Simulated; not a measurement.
# ZrCl6LiCs2, PBE: a self-consistent calculation at fixed positions

Program: an electronic-structure code (development build), plane waves with its own PAW datasets. The cell is a known structure type with other elements put in, then strained and with its atoms displaced. It was generated, and needn't be a real material.

## Input

Lengths are in Å, energies in eV and positions fractional. Keys for the starting density, mixing and convergence are left out.

```yaml
crystal:
  lattice:
    - [0.016862, 5.333642, 5.305805]
    - [5.337024, -0.015444, 5.338112]
    - [5.298768, 5.327692, 0.022812]
  atoms:
    - { symbol: Zr, position: [0.011097, 0.979962, 0.998474] }
    - { symbol: Cl, position: [0.741225, 0.249336, 0.264653] }
    - { symbol: Cl, position: [0.243415, 0.753467, 0.25309] }
    - { symbol: Cl, position: [0.252221, 0.745333, 0.739199] }
    - { symbol: Cl, position: [0.745504, 0.26799, 0.737655] }
    - { symbol: Cl, position: [0.265244, 0.250234, 0.733305] }
    - { symbol: Cl, position: [0.76475, 0.720994, 0.254557] }
    - { symbol: Li, position: [0.508818, 0.515456, 0.494375] }
    - { symbol: Cs, position: [0.247624, 0.236629, 0.264358] }
    - { symbol: Cs, position: [0.747767, 0.729133, 0.778591] }
kpoints:
  mp_grid: { grid: [3, 3, 3], shift: [0.0, 0.5, 0.0] }
magnetization:
  spin_polarized: false
scf:
  occupations: { method: fermi_dirac }
  lower_state_search: "off"
hamiltonian:
  pseudopotentials: { kind: paw }
  xc: pbe
basis:
  ecutwfc: 420
```

## Result

- Free energy: -22225.1007 eV per cell, -2222.5101 eV per atom (its zero depends on the PAW datasets)
- Energy extrapolated to zero smearing: -22224.9755 eV per cell
- Valence electrons: 75
- k-points at the start of the run: 14
- Spin: not polarised

Electrons near each atom are the smooth valence density's integral over a sphere (radii in Å: Zr 1.40, Cl 1.28, Li 1.40, Cs 1.40). The spheres may overlap, only waves up to 11 Å⁻¹ are summed, and the values aren't ionic charges.

| Atom | Electrons |
|---|---|
| Zr 1 | 9.71 |
| Cl 2 | 6.19 |
| Cl 3 | 6.22 |
| Cl 4 | 6.22 |
| Cl 5 | 6.20 |
| Cl 6 | 6.19 |
| Cl 7 | 6.22 |
| Li 8 | 2.56 |
| Cs 9 | 6.68 |
| Cs 10 | 6.68 |

Long-wave Fourier components of the smooth valence density, as its integral over the cell times exp(-iG·r), in electrons:

| h k l | d, Å | Re | Im |
|---|---|---|---|
| 0 1 0 | 6.176 | 5.02 | 1.22 |
| 1 1 1 | 6.152 | 5.93 | 0.84 |
| 1 0 0 | 6.125 | 6.81 | -0.48 |
| 0 0 1 | 6.116 | 5.40 | -0.09 |
| 1 0 1 | 5.338 | 10.7 | -0.43 |
| 1 1 0 | 5.310 | 10.7 | -1.23 |
| 0 1 1 | 5.309 | 10.5 | 2.40 |
| 1 2 1 | 3.774 | 8.58 | -0.38 |
| 1 -1 0 | 3.772 | 8.36 | -4.84 |
| 0 1 -1 | 3.768 | 8.50 | 3.36 |
| 2 1 1 | 3.761 | 8.63 | 0.29 |
| 1 1 2 | 3.757 | 8.56 | -0.60 |
| 1 0 -1 | 3.735 | 8.58 | 1.46 |
| 1 -1 1 | 3.224 | 4.51 | -1.21 |

This state isn't known to be the ground state.
